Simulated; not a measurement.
# Sn2LaNi2, PBE: a self-consistent calculation at fixed positions

Program: an electronic-structure code (development build), plane waves with its own PAW datasets. The cell matches entry 1539400 of the Crystallography Open Database, at 1.034 times its volume per atom.

## Input

Lengths are in Å, energies in eV and positions fractional. Keys for the starting density, mixing and convergence are left out.

```yaml
crystal:
  lattice:
    - [0.0, 4.510675, 0.0]
    - [4.510675, 0.0, 0.0]
    - [2.255338, 2.255338, -5.151735]
  atoms:
    - { symbol: Sn, position: [0.375, 0.375, 0.25] }
    - { symbol: Sn, position: [0.625, 0.625, 0.75] }
    - { symbol: La, position: [0.0, 0.0, 0.0] }
    - { symbol: Ni, position: [0.75, 0.25, 0.5] }
    - { symbol: Ni, position: [0.25, 0.75, 0.5] }
kpoints:
  mp_grid: { grid: [4, 4, 4], shift: [0.0, 0.0, 0.5] }
magnetization:
  spin_polarized: false
scf:
  occupations: { method: fermi_dirac }
  lower_state_search: "off"
hamiltonian:
  pseudopotentials: { kind: paw }
  xc: pbe
basis:
  ecutwfc: 420
```

## Result

- Free energy: -29980.1670 eV per cell, -5996.0334 eV per atom (its zero depends on the PAW datasets)
- Energy extrapolated to zero smearing: -29980.0976 eV per cell
- Valence electrons: 75
- k-points at the start of the run: 11
- Spin: not polarised

Electrons near each atom are the smooth valence density's integral over a sphere (radii in Å: Sn 1.40, La 1.40, Ni 1.38). The spheres may overlap, only waves up to 11 Å⁻¹ are summed, and the values aren't ionic charges.

| Atom | Electrons |
|---|---|
| Sn 1 | 12.53 |
| Sn 2 | 12.53 |
| La 3 | 8.09 |
| Ni 4 | 17.58 |
| Ni 5 | 17.58 |

Long-wave Fourier components of the smooth valence density, as its integral over the cell times exp(-iG·r), in electrons:

| h k l | d, Å | Re | Im |
|---|---|---|---|
| 0 0 1 | 5.152 | -25.1 | 0.00 |
| 0 1 0 | 4.132 | -8.34 | 0.00 |
| 0 1 1 | 4.132 | -8.34 | 0.00 |
| 1 0 0 | 4.132 | -8.34 | 0.00 |
| 1 0 1 | 4.132 | -8.34 | 0.00 |
| 1 1 1 | 3.189 | -6.56 | 0.00 |
| 1 -1 0 | 3.189 | -6.56 | 0.00 |
| 0 1 2 | 2.732 | 13.9 | 0.00 |
| 0 1 -1 | 2.732 | 13.9 | 0.00 |
| 1 0 2 | 2.732 | 13.9 | 0.00 |
| 1 0 -1 | 2.732 | 13.9 | 0.00 |
| 1 1 0 | 2.712 | 29.1 | 0.00 |
| 1 -1 1 | 2.712 | 29.1 | 0.00 |
| 1 -1 -1 | 2.712 | 29.1 | 0.00 |

This state isn't known to be the ground state.
